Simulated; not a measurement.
# In8Pt2, a composed functional: a self-consistent calculation at fixed positions

Program: an electronic-structure code (development build), plane waves with its own PAW datasets. The cell is a known structure type with other elements put in, at an estimated volume, with no exact symmetry. It was generated, and needn't be a real material.

## Input

Lengths are in Å, energies in eV and positions fractional. Keys for the starting density, mixing and convergence are left out.

```yaml
crystal:
  lattice:
    - [6.50546585, -0.00590281, 0.03748743]
    - [-0.00590281, 6.54025665, 0.06503623]
    - [0.03362888, 0.05834226, 5.68507189]
  atoms:
    - { symbol: In, position: [0.161986, 0.62143, 0.291155] }
    - { symbol: In, position: [0.326692, 0.122712, 0.216622] }
    - { symbol: In, position: [0.819003, 0.279557, 0.216944] }
    - { symbol: In, position: [0.717989, 0.811818, 0.237904] }
    - { symbol: In, position: [0.166197, 0.346024, 0.731165] }
    - { symbol: In, position: [0.333129, 0.829308, 0.773598] }
    - { symbol: In, position: [0.831942, 0.696063, 0.785538] }
    - { symbol: In, position: [0.658507, 0.18332, 0.778313] }
    - { symbol: Pt, position: [0.008131, 0.013058, 0.99579] }
    - { symbol: Pt, position: [0.444449, 0.476294, 0.981813] }
kpoints:
  mp_grid: { grid: [3, 3, 3], shift: [0.0, 0.5, 0.0] }
magnetization:
  spin_polarized: false
scf:
  occupations: { method: gaussian, width: 0.113 }
  lower_state_search: "off"
hamiltonian:
  pseudopotentials: { kind: paw }
  xc: { exchange: r2scan, correlation: pbesol }
basis:
  ecutwfc: 500
```

## Result

- Free energy: -70068.1223 eV per cell, -7006.8122 eV per atom (its zero depends on the PAW datasets)
- Energy extrapolated to zero smearing: -70068.1130 eV per cell
- Valence electrons: 140
- k-points at the start of the run: 14
- Spin: not polarised

Electrons near each atom are the smooth valence density's integral over a sphere (radii in Å: In 1.40, Pt 1.40). The spheres may overlap, only waves up to 11 Å⁻¹ are summed, and the values aren't ionic charges.

| Atom | Electrons |
|---|---|
| In 1 | 11.40 |
| In 2 | 11.50 |
| In 3 | 11.54 |
| In 4 | 11.46 |
| In 5 | 11.53 |
| In 6 | 11.46 |
| In 7 | 11.45 |
| In 8 | 11.49 |
| Pt 9 | 17.31 |
| Pt 10 | 17.20 |

Long-wave Fourier components of the smooth valence density, as its integral over the cell times exp(-iG·r), in electrons:

| h k l | d, Å | Re | Im |
|---|---|---|---|
| 0 1 0 | 6.539 | 2.08 | -3.48 |
| 1 0 0 | 6.505 | 3.58 | -4.88 |
| 0 0 1 | 5.684 | 38.1 | 2.42 |
| 1 -1 0 | 4.616 | 11.4 | 4.48 |
| 1 1 0 | 4.607 | 8.85 | 10.1 |
| 0 1 1 | 4.333 | 3.74 | -8.29 |
| 1 0 1 | 4.305 | 0.88 | -3.82 |
| 1 0 -1 | 4.256 | -4.43 | 4.53 |
| 0 1 -1 | 4.248 | 5.55 | -1.67 |
| 1 1 1 | 3.619 | 22.5 | 2.90 |
| 1 -1 -1 | 3.594 | 24.2 | -1.85 |
| 1 -1 1 | 3.573 | 24.6 | -0.44 |
| 1 1 -1 | 3.540 | 23.0 | -0.57 |
| 0 2 0 | 3.270 | -8.73 | -2.74 |

This state isn't known to be the ground state.
